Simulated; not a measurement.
# O3Sb2Cs2C2H4Cl2F2, PBE: a self-consistent calculation at fixed positions

Program: an electronic-structure code (development build), plane waves with its own PAW datasets. The cell is a stack of two films. It was generated, and needn't be a real material.

## Input

Lengths are in Å, energies in eV and positions fractional. Keys for the starting density, mixing and convergence are left out.

```yaml
crystal:
  lattice:
    - [5.654478, -0.039152, -0.020837]
    - [-2.673684, 6.574143, 0.058922]
    - [-0.033684, 0.068299, 9.092528]
  atoms:
    - { symbol: O, position: [0.860483, 0.297464, 0.062707] }
    - { symbol: O, position: [0.023761, 0.127173, 0.316012] }
    - { symbol: O, position: [0.353349, 0.290116, 0.05994] }
    - { symbol: Sb, position: [0.173289, 0.425292, 0.17971] }
    - { symbol: Sb, position: [0.87195, 0.831382, 0.455287] }
    - { symbol: Cs, position: [0.85646, 0.792205, 0.060808] }
    - { symbol: Cs, position: [0.520298, 0.129537, 0.317856] }
    - { symbol: C, position: [0.808531, 0.339684, 0.624317] }
    - { symbol: C, position: [0.083544, 0.921577, 0.675109] }
    - { symbol: H, position: [0.657778, 0.089679, 0.908806] }
    - { symbol: H, position: [0.171688, 0.021669, 0.590536] }
    - { symbol: H, position: [0.014427, 0.378966, 0.669162] }
    - { symbol: H, position: [0.866957, 0.852827, 0.657322] }
    - { symbol: Cl, position: [0.583637, 0.417713, 0.750037] }
    - { symbol: Cl, position: [0.272487, 0.755818, 0.653296] }
    - { symbol: F, position: [0.714057, 0.156257, 0.630556] }
    - { symbol: F, position: [0.130851, 0.996732, 0.818584] }
kpoints:
  mp_grid: { grid: [4, 3, 2], shift: [0.5, 0.5, 0.0] }
magnetization:
  spin_polarized: false
scf:
  occupations: { method: fermi_dirac }
  lower_state_search: "off"
hamiltonian:
  pseudopotentials: { kind: paw }
  xc: pbe
basis:
  ecutwfc: 420
```

## Result

- Free energy: -30342.1305 eV per cell, -1784.8312 eV per atom (its zero depends on the PAW datasets)
- Energy extrapolated to zero smearing: -30341.9999 eV per cell
- Valence electrons: 106
- k-points at the start of the run: 12
- Spin: not polarised

Electrons near each atom are the smooth valence density's integral over a sphere (radii in Å: O 0.95, Sb 1.40, Cs 1.40, C 1.06, H 0.66, Cl 1.28, F 0.96). The spheres may overlap, only waves up to 11 Å⁻¹ are summed, and the values aren't ionic charges.

| Atom | Electrons |
|---|---|
| O 1 | 5.50 |
| O 2 | 5.51 |
| O 3 | 5.51 |
| Sb 4 | 13.27 |
| Sb 5 | 13.05 |
| Cs 6 | 6.69 |
| Cs 7 | 6.75 |
| C 8 | 5.00 |
| C 9 | 4.63 |
| H 10 | 0.44 |
| H 11 | 0.98 |
| H 12 | 0.80 |
| H 13 | 0.86 |
| Cl 14 | 6.18 |
| Cl 15 | 6.25 |
| F 16 | 7.02 |
| F 17 | 6.77 |

Long-wave Fourier components of the smooth valence density, as the integral over the cell of the density times exp(-iG·r), in electrons:

| h k l | d, Å | Re | Im |
|---|---|---|---|
| 0 0 1 | 9.092 | -5.60 | -4.75 |
| 0 1 0 | 6.555 | 10.1 | -12.5 |
| 0 1 1 | 5.355 | -23.8 | -5.63 |
| 0 1 -1 | 5.280 | -6.12 | -19.5 |
| 1 0 0 | 5.223 | 20.0 | 3.34 |
| 1 -1 0 | 5.160 | 10.7 | -3.68 |
| 0 0 2 | 4.546 | -6.06 | -18.8 |
| 1 0 -1 | 4.531 | 2.83 | -5.57 |
| 1 0 1 | 4.527 | -7.47 | -18.5 |
| 1 -1 -1 | 4.513 | -14.7 | 11.6 |
| 1 -1 1 | 4.463 | 20.3 | -3.48 |
| 0 1 2 | 3.762 | -5.29 | 27.6 |
| 0 1 -2 | 3.710 | 12.4 | -5.41 |
| 1 1 0 | 3.486 | 6.69 | 14.6 |

This state isn't known to be the ground state.
